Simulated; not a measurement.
# ThB6, r2SCAN: a self-consistent calculation at fixed positions

Program: an electronic-structure code (development build), plane waves with its own PAW datasets. The cell matches entry 1009032 of the Crystallography Open Database, at 1.009 times its volume per atom.

## Input

Lengths are in Å, energies in eV and positions fractional. Keys for the starting density, mixing and convergence are left out.

```yaml
crystal:
  lattice:
    - [4.124997, 0.0, 0.0]
    - [0.0, 4.124997, 0.0]
    - [0.0, 0.0, 4.124997]
  atoms:
    - { symbol: Th, position: [0.5, 0.5, 0.5] }
    - { symbol: B, position: [0.293, 0.0, 0.0] }
    - { symbol: B, position: [0.0, 0.293, 0.0] }
    - { symbol: B, position: [0.707, 0.0, 0.0] }
    - { symbol: B, position: [0.0, 0.707, 0.0] }
    - { symbol: B, position: [0.0, 0.0, 0.293] }
    - { symbol: B, position: [0.0, 0.0, 0.707] }
kpoints:
  mp_grid: { grid: [5, 5, 5], shift: [0.0, 0.0, 0.0] }
magnetization:
  spin_polarized: false
scf:
  occupations: { method: gaussian, width: 0.0702 }
  lower_state_search: "off"
hamiltonian:
  pseudopotentials: { kind: paw }
  xc: r2scan
basis:
  ecutwfc: 500
```

## Result

- Free energy: -14187.2626 eV per cell, -2026.7518 eV per atom (its zero depends on the PAW datasets)
- Energy extrapolated to zero smearing: -14187.2592 eV per cell
- Valence electrons: 30
- k-points at the start of the run: 10
- Spin: not polarised

Electrons near each atom are the smooth valence density's integral over a sphere (radii in Å: Th 1.40, B 1.15). The spheres may overlap, only waves up to 11 Å⁻¹ are summed, and the values aren't ionic charges.

| Atom | Electrons |
|---|---|
| Th 1 | 8.50 |
| B 2 | 3.74 |
| B 3 | 3.74 |
| B 4 | 3.74 |
| B 5 | 3.74 |
| B 6 | 3.74 |
| B 7 | 3.74 |

Long-wave Fourier components of the smooth valence density, as its integral over the cell times exp(-iG·r), in electrons:

| h k l | d, Å | Re | Im |
|---|---|---|---|
| 0 0 1 | 4.125 | 0.77 | 0.00 |
| 0 1 0 | 4.125 | 0.77 | 0.00 |
| 1 0 0 | 4.125 | 0.77 | 0.00 |
| 0 1 1 | 2.917 | 4.82 | 0.00 |
| 0 1 -1 | 2.917 | 4.82 | 0.00 |
| 1 0 1 | 2.917 | 4.82 | 0.00 |
| 1 0 -1 | 2.917 | 4.82 | 0.00 |
| 1 1 0 | 2.917 | 4.82 | 0.00 |
| 1 -1 0 | 2.917 | 4.82 | 0.00 |
| 1 1 1 | 2.382 | -3.63 | 0.00 |
| 1 1 -1 | 2.382 | -3.63 | 0.00 |
| 1 -1 1 | 2.382 | -3.63 | 0.00 |
| 1 -1 -1 | 2.382 | -3.63 | 0.00 |
| 0 0 2 | 2.062 | 2.67 | 0.00 |

This state isn't known to be the ground state.
